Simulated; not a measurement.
# Na2B6P6, RPBE: a self-consistent calculation at fixed positions

Program: an electronic-structure code (development build), plane waves with its own PAW datasets. The cell is a known structure type with other elements put in, at an estimated volume. It was generated, and needn't be a real material.

## Input

Lengths are in Å, energies in eV and positions fractional. Keys for the starting density, mixing and convergence are left out.

```yaml
crystal:
  lattice:
    - [3.244276, 0.0, 0.0]
    - [0.0, 7.518463, 0.0]
    - [0.0, 0.0, 9.24023]
  atoms:
    - { symbol: Na, position: [0.0, 0.37, 0.0012] }
    - { symbol: Na, position: [0.0, 0.63, 0.5012] }
    - { symbol: B, position: [0.5, 0.18517, 0.41319] }
    - { symbol: B, position: [0.5, 0.81483, 0.91319] }
    - { symbol: B, position: [0.0, 0.70575, 0.22415] }
    - { symbol: B, position: [0.0, 0.29425, 0.72415] }
    - { symbol: B, position: [0.0, 0.00306, 0.14629] }
    - { symbol: B, position: [0.0, 0.99694, 0.64629] }
    - { symbol: P, position: [0.0, 0.2346, 0.277] }
    - { symbol: P, position: [0.0, 0.7654, 0.777] }
    - { symbol: P, position: [0.5, 0.0677, 0.0064] }
    - { symbol: P, position: [0.5, 0.9323, 0.5064] }
    - { symbol: P, position: [0.5, 0.6288, 0.0782] }
    - { symbol: P, position: [0.5, 0.3712, 0.5782] }
kpoints:
  mp_grid: { grid: [6, 3, 2], shift: [0.5, 0.5, 0.5] }
magnetization:
  spin_polarized: false
scf:
  occupations: { method: fermi_dirac }
  lower_state_search: "off"
hamiltonian:
  pseudopotentials: { kind: paw }
  xc: rpbe
basis:
  ecutwfc: 420
```

## Result

- Free energy: -8465.9747 eV per cell, -604.7125 eV per atom (its zero depends on the PAW datasets)
- Energy extrapolated to zero smearing: -8465.8467 eV per cell
- Valence electrons: 66
- k-points at the start of the run: 6
- Spin: not polarised

Electrons near each atom are the smooth valence density's integral over a sphere (radii in Å: Na 1.40, B 1.15, P 1.39). The spheres may overlap, only waves up to 11 Å⁻¹ are summed, and the values aren't ionic charges.

| Atom | Electrons |
|---|---|
| Na 1 | 8.50 |
| Na 2 | 8.50 |
| B 3 | 2.83 |
| B 4 | 2.83 |
| B 5 | 2.30 |
| B 6 | 2.30 |
| B 7 | 2.55 |
| B 8 | 2.55 |
| P 9 | 4.58 |
| P 10 | 4.58 |
| P 11 | 4.57 |
| P 12 | 4.57 |
| P 13 | 4.57 |
| P 14 | 4.57 |

Long-wave Fourier components of the smooth valence density, as its integral over the cell times exp(-iG·r), in electrons:

| h k l | d, Å | Re | Im |
|---|---|---|---|
| 0 1 0 | 7.519 | -2.87 | 0.00 |
| 0 1 1 | 5.832 | -2.90 | -4.30 |
| 0 1 -1 | 5.832 | 2.90 | -4.30 |
| 0 0 2 | 4.620 | 16.1 | -5.67 |
| 0 1 2 | 3.936 | -7.03 | 1.28 |
| 0 1 -2 | 3.936 | -7.03 | -1.28 |
| 0 2 0 | 3.759 | -4.63 | 0.00 |
| 0 2 1 | 3.482 | -6.03 | 8.36 |
| 0 2 -1 | 3.482 | 6.03 | 8.36 |
| 1 0 0 | 3.244 | 12.3 | 0.00 |
| 1 1 0 | 2.979 | -8.63 | 0.00 |
| 1 -1 0 | 2.979 | -8.63 | 0.00 |
| 0 2 2 | 2.916 | 4.71 | -4.60 |
| 0 2 -2 | 2.916 | 4.71 | 4.60 |

This state isn't known to be the ground state.
